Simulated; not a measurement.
# N3V2K2, PBEsol with spin-orbit coupling: a self-consistent calculation at fixed positions

Program: an electronic-structure code (development build), plane waves with its own PAW datasets. The cell is a known structure type with other elements put in, at an estimated volume. It was generated, and needn't be a real material.

## Input

Lengths are in Å, energies in eV and positions fractional. Keys for the starting density, mixing and convergence are left out.

```yaml
crystal:
  lattice:
    - [2.88350545, 1.66479305, 4.58945808]
    - [-2.88350545, 1.66479305, 4.58945808]
    - [0.0, -3.3295861, 4.58945808]
  atoms:
    - { symbol: "N", position: [0.0, 0.0, 0.5] }
    - { symbol: "N", position: [0.5, 0.0, 0.0] }
    - { symbol: "N", position: [0.0, 0.5, 0.0] }
    - { symbol: V, position: [0.24013, 0.24013, 0.24013], spin: 2, spin_axis: [0.50855, 0.29361, 0.80942] }
    - { symbol: V, position: [0.75987, 0.75987, 0.75987], spin: 2, spin_axis: [0.50855, 0.29361, 0.80942] }
    - { symbol: K, position: [0.0, 0.0, 0.0] }
    - { symbol: K, position: [0.5, 0.5, 0.5] }
kpoints:
  mp_grid: { grid: [4, 4, 4], shift: [0.5, 0.5, 0.5] }
magnetization:
  noncollinear: true
  spin_orbit: true
scf:
  occupations: { method: gaussian, width: 0.2251 }
hamiltonian:
  pseudopotentials: { kind: paw_fr }
  xc: pbesol
basis:
  ecutwfc: 420
```

## Result

- Free energy: -9938.4179 eV per cell, -1419.7740 eV per atom (its zero depends on the PAW datasets)
- Energy extrapolated to zero smearing: -9938.3893 eV per cell
- Valence electrons: 59
- k-points at the start of the run: 32
- Spin: spinor wavefunctions
- Total spin moment of the cell: about (1.5, 0.9, 2.4) μB

Electrons near each atom are the smooth valence density's integral over a sphere (radii in Å: N 1.02, V 1.40, K 1.40). The spheres may overlap, only waves up to 11 Å⁻¹ are summed, and the values aren't ionic charges. The spin moments are the program's own, under a smooth weight round each atom that overlaps its neighbours', so an atom can show some of a neighbour's spin and they needn't add up to the total.

| Atom | Electrons | Spin moment (x, y, z), μB |
|---|---|---|
| N 1 | 4.69 | -0.09, -0.05, -0.15 |
| N 2 | 4.69 | -0.09, -0.05, -0.15 |
| N 3 | 4.69 | -0.09, -0.05, -0.15 |
| V 4 | 12.52 | 0.64, 0.37, 1.01 |
| V 5 | 12.52 | 0.64, 0.37, 1.01 |
| K 6 | 7.92 | 0.02, 0.01, 0.03 |
| K 7 | 7.90 | 0.02, 0.01, 0.03 |

Long-wave Fourier components of the smooth valence density, as its integral over the cell times exp(-iG·r), in electrons:

| h k l | d, Å | Re | Im |
|---|---|---|---|
| 0 0 1 | 4.695 | 5.77 | 0.00 |
| 0 1 0 | 4.695 | 5.77 | 0.00 |
| 1 0 0 | 4.695 | 5.77 | 0.00 |
| 1 1 1 | 4.590 | -17.1 | 0.00 |
| 1 1 0 | 4.043 | -10.9 | 0.00 |
| 0 1 1 | 4.043 | -10.9 | 0.00 |
| 1 0 1 | 4.043 | -10.9 | 0.00 |
| 0 1 -1 | 2.884 | 22.5 | 0.00 |
| 1 0 -1 | 2.884 | 22.5 | 0.00 |
| 1 -1 0 | 2.884 | 22.5 | 0.00 |
| 1 1 2 | 2.834 | 21.7 | 0.00 |
| 1 2 1 | 2.834 | 21.7 | 0.00 |
| 2 1 1 | 2.834 | 21.7 | 0.00 |
| 1 1 -1 | 2.457 | -7.39 | 0.00 |

This state isn't known to be the ground state.
